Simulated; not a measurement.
# Zr2B4, a composed functional: a self-consistent calculation at fixed positions

Program: an electronic-structure code (development build), plane waves with its own PAW datasets. The cell is a known structure type with other elements put in, at an estimated volume, with no exact symmetry. It was generated, and needn't be a real material.

## Input

Lengths are in Å, energies in eV and positions fractional. Keys for the starting density, mixing and convergence are left out.

```yaml
crystal:
  lattice:
    - [1.61671992, 2.72896669, -3.63080681]
    - [-1.6714412, 2.73659396, -0.01862371]
    - [1.65742977, 2.70453721, 3.63008655]
  atoms:
    - { symbol: Zr, position: [0.017719, 0.956442, 0.02709] }
    - { symbol: Zr, position: [0.516376, 0.960664, 0.516695] }
    - { symbol: B, position: [0.424067, 0.360994, 0.898691] }
    - { symbol: B, position: [0.902161, 0.356386, 0.409859] }
    - { symbol: B, position: [0.102769, 0.62164, 0.589785] }
    - { symbol: B, position: [0.61838, 0.63181, 0.086849] }
kpoints:
  mp_grid: { grid: [4, 6, 4], shift: [0.5, 0.5, 0.5] }
magnetization:
  spin_polarized: false
scf:
  occupations: { method: methfessel_paxton, width: 0.032 }
  lower_state_search: "off"
hamiltonian:
  pseudopotentials: { kind: paw }
  xc: { exchange: rpw86, correlation: lda }
basis:
  ecutwfc: 420
```

## Result

- Free energy: -9189.1761 eV per cell, -1531.5293 eV per atom (its zero depends on the PAW datasets)
- Energy extrapolated to zero smearing: -9189.1761 eV per cell
- Valence electrons: 36
- k-points at the start of the run: 48
- Spin: not polarised

Electrons near each atom are the smooth valence density's integral over a sphere (radii in Å: Zr 1.40, B 1.15). The spheres may overlap, only waves up to 11 Å⁻¹ are summed, and the values aren't ionic charges.

| Atom | Electrons |
|---|---|
| Zr 1 | 10.23 |
| Zr 2 | 10.25 |
| B 3 | 3.16 |
| B 4 | 3.23 |
| B 5 | 3.17 |
| B 6 | 3.22 |

Long-wave Fourier components of the smooth valence density, as its integral over the cell times exp(-iG·r), in electrons:

| h k l | d, Å | Re | Im |
|---|---|---|---|
| 0 0 1 | 4.460 | -0.15 | -0.39 |
| 1 0 0 | 4.435 | -0.03 | 0.36 |
| 1 0 -1 | 3.630 | 7.29 | 1.20 |
| 1 1 0 | 2.942 | -0.01 | 0.05 |
| 0 1 1 | 2.918 | 0.15 | -0.21 |
| 0 1 0 | 2.844 | 7.08 | 2.73 |
| 1 0 1 | 2.813 | 8.66 | -2.58 |
| 1 1 1 | 2.727 | 8.18 | 0.19 |
| 1 1 -1 | 2.253 | 9.75 | 2.14 |
| 0 0 2 | 2.230 | 8.72 | -2.02 |
| 1 0 -2 | 2.228 | 0.01 | 0.73 |
| 1 -1 -1 | 2.225 | 9.84 | -2.08 |
| 2 0 -1 | 2.218 | 0.01 | -0.17 |
| 2 0 0 | 2.217 | 8.45 | -1.78 |

This state isn't known to be the ground state.
